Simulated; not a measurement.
# Rb2O6N2, r2SCAN: a self-consistent calculation at fixed positions

Program: an electronic-structure code (development build), plane waves with its own PAW datasets. The cell is disordered. It was generated, and needn't be a real material.

## Input

Lengths are in Å, energies in eV and positions fractional. Keys for the starting density, mixing and convergence are left out.

```yaml
crystal:
  lattice:
    - [5.602411, 0.100233, 0.109158]
    - [-0.263863, 5.516309, -0.020413]
    - [0.395846, 0.231682, 5.217859]
  atoms:
    - { symbol: Rb, position: [0.452425, 0.671508, 0.665486] }
    - { symbol: Rb, position: [0.312032, 0.150037, 0.167314] }
    - { symbol: O, position: [0.737006, 0.2524, 0.645745] }
    - { symbol: O, position: [0.581529, 0.593281, 0.159837] }
    - { symbol: O, position: [0.830142, 0.07095, 0.372887] }
    - { symbol: O, position: [0.974794, 0.842446, 0.637351] }
    - { symbol: O, position: [0.821536, 0.773737, 0.986716] }
    - { symbol: O, position: [0.029337, 0.383016, 0.748274] }
    - { symbol: "N", position: [0.75709, 0.385578, 0.966419] }
    - { symbol: "N", position: [0.89909, 0.08946, 0.888815] }
kpoints:
  mp_grid: { grid: [3, 3, 4], shift: [0.0, 0.5, 0.5] }
magnetization:
  spin_polarized: false
scf:
  occupations: { method: fermi_dirac, width: 0.0177 }
  lower_state_search: "off"
hamiltonian:
  pseudopotentials: { kind: paw }
  xc: r2scan
basis:
  ecutwfc: 500
```

## Result

- Free energy: -10708.7990 eV per cell, -1070.8799 eV per atom (its zero depends on the PAW datasets)
- Energy extrapolated to zero smearing: -10708.7889 eV per cell
- Valence electrons: 64
- k-points at the start of the run: 18
- Spin: not polarised

Electrons near each atom are the smooth valence density's integral over a sphere (radii in Å: Rb 1.40, O 0.95, N 1.02). The spheres may overlap, only waves up to 11 Å⁻¹ are summed, and the values aren't ionic charges.

| Atom | Electrons |
|---|---|
| Rb 1 | 7.51 |
| Rb 2 | 7.46 |
| O 3 | 5.32 |
| O 4 | 5.40 |
| O 5 | 5.26 |
| O 6 | 5.27 |
| O 7 | 5.31 |
| O 8 | 5.35 |
| N 9 | 4.35 |
| N 10 | 4.30 |

Long-wave Fourier components of the smooth valence density, as the integral over the cell of the density times exp(-iG·r), in electrons:

| h k l | d, Å | Re | Im |
|---|---|---|---|
| 1 0 0 | 5.575 | 5.16 | 16.4 |
| 0 1 0 | 5.516 | 1.13 | -2.98 |
| 0 0 1 | 5.210 | 4.89 | 9.25 |
| 1 0 1 | 4.005 | -4.68 | 12.5 |
| 1 -1 0 | 3.989 | 8.29 | 5.21 |
| 0 1 1 | 3.865 | -5.56 | -5.42 |
| 1 1 0 | 3.857 | 9.56 | -4.29 |
| 0 1 -1 | 3.714 | -2.06 | 4.39 |
| 1 0 -1 | 3.635 | 2.67 | -6.62 |
| 1 1 1 | 3.251 | -8.83 | 0.04 |
| 1 -1 1 | 3.231 | 1.00 | -14.6 |
| 1 -1 -1 | 3.107 | 11.9 | 2.63 |
| 1 1 -1 | 2.968 | -7.04 | -10.1 |
| 2 0 0 | 2.788 | -0.32 | 9.73 |

This state isn't known to be the ground state.
